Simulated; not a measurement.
# Lu2Co4, PBE: a self-consistent calculation at fixed positions

Program: an electronic-structure code (development build), plane waves with its own PAW datasets. The cell is strained, with displaced atoms. It was generated, and needn't be a real material.

## Input

Lengths are in Å, energies in eV and positions fractional. Keys for the starting density, mixing and convergence are left out.

```yaml
crystal:
  lattice:
    - [0.123872, 3.721928, 3.644629]
    - [3.813913, 0.083656, 3.684845]
    - [3.77872, 3.72695, 0.11885]
  atoms:
    - { symbol: Lu, position: [0.01535, 0.976356, 0.005746] }
    - { symbol: Lu, position: [0.277184, 0.250943, 0.202369] }
    - { symbol: Co, position: [0.56647, 0.653931, 0.582002] }
    - { symbol: Co, position: [0.12303, 0.649388, 0.595209] }
    - { symbol: Co, position: [0.676299, 0.630627, 0.077744] }
    - { symbol: Co, position: [0.646464, 0.154393, 0.642832] }
kpoints:
  mp_grid: { grid: [4, 4, 4], shift: [0.5, 0.0, 0.0] }
magnetization:
  spin_polarized: false
scf:
  occupations: { method: fermi_dirac }
  lower_state_search: "off"
hamiltonian:
  pseudopotentials: { kind: paw }
  xc: pbe
basis:
  ecutwfc: 420
```

## Result

- Free energy: -49969.5680 eV per cell, -8328.2613 eV per atom (its zero depends on the PAW datasets)
- Energy extrapolated to zero smearing: -49969.3871 eV per cell
- Valence electrons: 118
- k-points at the start of the run: 32
- Spin: not polarised

Electrons near each atom are the smooth valence density's integral over a sphere (radii in Å: Lu 1.40, Co 1.39). The spheres may overlap, only waves up to 11 Å⁻¹ are summed, and the values aren't ionic charges.

| Atom | Electrons |
|---|---|
| Lu 1 | 22.94 |
| Lu 2 | 23.00 |
| Co 3 | 16.70 |
| Co 4 | 16.67 |
| Co 5 | 16.64 |
| Co 6 | 16.68 |

Long-wave Fourier components of the smooth valence density, as the integral over the cell of the density times exp(-iG·r), in electrons:

| h k l | d, Å | Re | Im |
|---|---|---|---|
| 1 1 1 | 4.367 | -11.9 | 8.91 |
| 0 1 0 | 4.237 | 1.41 | 5.07 |
| 0 0 1 | 4.181 | 5.30 | -0.19 |
| 1 0 0 | 4.176 | -1.47 | -1.58 |
| 0 1 1 | 3.731 | 2.87 | -4.43 |
| 1 0 1 | 3.681 | 2.43 | -2.12 |
| 1 1 0 | 3.602 | 4.23 | 4.59 |
| 1 1 2 | 2.651 | 31.6 | -7.74 |
| 1 2 1 | 2.649 | 33.8 | 5.68 |
| 2 1 1 | 2.602 | 32.3 | -21.8 |
| 1 -1 0 | 2.591 | 28.5 | -6.08 |
| 0 1 -1 | 2.548 | 28.7 | -6.05 |
| 1 0 -1 | 2.538 | 31.3 | 1.63 |
| 1 2 2 | 2.287 | 31.5 | -23.3 |

This state isn't known to be the ground state. Spin polarisation was switched off, and a magnetic state may lie much lower.
